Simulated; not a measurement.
# Br2Te2Si2, PBE with spin-orbit coupling: a self-consistent calculation at fixed positions

Program: an electronic-structure code (development build), plane waves with its own PAW datasets. The cell is a known structure type with other elements put in, at an estimated volume. It was generated, and needn't be a real material.

## Input

Lengths are in Å, energies in eV and positions fractional. Keys for the starting density, mixing and convergence are left out.

```yaml
crystal:
  lattice:
    - [3.945114, 0.0, 0.0]
    - [0.0, 3.945114, 0.0]
    - [0.0, 0.0, 10.145005]
  atoms:
    - { symbol: Br, position: [0.25, 0.25, 0.7238] }
    - { symbol: Br, position: [0.75, 0.75, 0.2762] }
    - { symbol: Te, position: [0.25, 0.25, 0.1399] }
    - { symbol: Te, position: [0.75, 0.75, 0.8601] }
    - { symbol: Si, position: [0.75, 0.25, 0.5] }
    - { symbol: Si, position: [0.25, 0.75, 0.5] }
kpoints:
  mp_grid: { grid: [5, 5, 2], shift: [0.5, 0.5, 0.0] }
magnetization:
  noncollinear: true
  spin_orbit: true
scf:
  occupations: { method: fermi_dirac }
hamiltonian:
  pseudopotentials: { kind: paw_fr }
  xc: pbe
basis:
  ecutwfc: 420
```

## Result

- Free energy: -20800.1626 eV per cell, -3466.6938 eV per atom (its zero depends on the PAW datasets)
- Energy extrapolated to zero smearing: -20800.0838 eV per cell
- Valence electrons: 54
- k-points at the start of the run: 12
- Spin: spinor wavefunctions, with every site's spin moment under 0.01 μB

Electrons near each atom are the smooth valence density's integral over a sphere (radii in Å: Br 1.40, Te 1.40, Si 1.40). The spheres may overlap, only waves up to 11 Å⁻¹ are summed, and the values aren't ionic charges.

| Atom | Electrons |
|---|---|
| Br 1 | 5.98 |
| Br 2 | 5.98 |
| Te 3 | 13.85 |
| Te 4 | 13.85 |
| Si 5 | 2.86 |
| Si 6 | 2.86 |

Long-wave Fourier components of the smooth valence density, as its integral over the cell times exp(-iG·r), in electrons:

| h k l | d, Å | Re | Im |
|---|---|---|---|
| 0 0 1 | 10.145 | 10.1 | 0.00 |
| 0 0 2 | 5.072 | -9.34 | 0.00 |
| 0 1 1 | 3.677 | -9.29 | 0.00 |
| 0 1 -1 | 3.677 | 9.29 | 0.00 |
| 1 0 1 | 3.677 | -9.29 | 0.00 |
| 1 0 -1 | 3.677 | 9.29 | 0.00 |
| 0 0 3 | 3.382 | -17.5 | 0.00 |
| 0 1 2 | 3.114 | -20.8 | 0.00 |
| 0 1 -2 | 3.114 | 20.8 | 0.00 |
| 1 0 2 | 3.114 | -20.8 | 0.00 |
| 1 0 -2 | 3.114 | 20.8 | 0.00 |
| 1 1 0 | 2.790 | -20.9 | 0.00 |
| 1 -1 0 | 2.790 | 20.9 | 0.00 |
| 1 1 1 | 2.690 | -11.2 | 0.00 |

This state isn't known to be the ground state.
